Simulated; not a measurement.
# Mn2O2, r2SCAN +U: a self-consistent calculation at fixed positions

Program: an electronic-structure code (development build), plane waves with its own PAW datasets. The cell is a known structure type with other elements put in, at an estimated volume. It was generated, and needn't be a real material.

## Input

Lengths are in Å, energies in eV and positions fractional. Keys for the starting density, mixing and convergence are left out.

```yaml
crystal:
  lattice:
    - [4.41901319, 2.20950659, 2.20950659]
    - [2.20950659, 4.41901319, 2.20950659]
    - [2.20950659, 2.20950659, 4.41901319]
  atoms:
    - { symbol: Mn, position: [0.0, 0.0, 0.0], spin: 5.0 }
    - { symbol: Mn, position: [0.5, 0.5, 0.5], spin: -5.0 }
    - { symbol: O, position: [0.25, 0.25, 0.25] }
    - { symbol: O, position: [0.75, 0.75, 0.75] }
kpoints:
  mp_grid: { grid: [7, 7, 7], shift: [0.0, 0.0, 0.0] }
magnetization:
  spin_polarized: true
scf:
  occupations: { method: gaussian, width: 0.0198 }
hamiltonian:
  pseudopotentials: { kind: paw }
  xc: r2scan
  hubbard:
    projectors: all-electron-ortho-atomic
    sites: [{ species: Mn, l: d, u_eff: 6.16 }]
basis:
  ecutwfc: 500
```

## Result

- Free energy: -8945.6949 eV per cell, -2236.4237 eV per atom (its zero depends on the PAW datasets)
- Energy extrapolated to zero smearing: -8945.6949 eV per cell
- Valence electrons: 42
- k-points at the start of the run: 44
- Spin: collinear
- Total spin moment of the cell: about 0.0 μB

Electrons near each atom are the smooth valence density's integral over a sphere (radii in Å: Mn 1.40, O 0.95). The spheres may overlap, only waves up to 11 Å⁻¹ are summed, and the values aren't ionic charges. The spin moments are the program's own, from other spheres that don't overlap.

| Atom | Electrons | Spin moment, μB |
|---|---|---|
| Mn 1 | 14.17 | 4.33 |
| Mn 2 | 14.17 | -4.33 |
| O 3 | 5.76 | 0.00 |
| O 4 | 5.76 | 0.00 |

Long-wave Fourier components of the smooth valence density, as its integral over the cell times exp(-iG·r), in electrons:

| h k l | d, Å | Re | Im |
|---|---|---|---|
| 0 1 1 | 2.551 | 10.6 | 0.00 |
| 1 0 1 | 2.551 | 10.6 | 0.00 |
| 1 1 0 | 2.551 | 10.6 | 0.00 |
| 2 2 2 | 2.551 | 10.6 | 0.00 |
| 1 2 1 | 2.209 | 23.7 | 0.00 |
| 1 1 2 | 2.209 | 23.7 | 0.00 |
| 2 1 1 | 2.209 | 23.7 | 0.00 |
| 0 1 -1 | 1.562 | 15.2 | 0.00 |
| 1 0 -1 | 1.562 | 15.2 | 0.00 |
| 1 -1 0 | 1.562 | 15.2 | 0.00 |
| 2 3 3 | 1.562 | 15.2 | 0.00 |
| 3 2 3 | 1.562 | 15.2 | 0.00 |
| 3 3 2 | 1.562 | 15.2 | 0.00 |
| 0 0 2 | 1.332 | 6.08 | 0.00 |

This state isn't known to be the ground state.
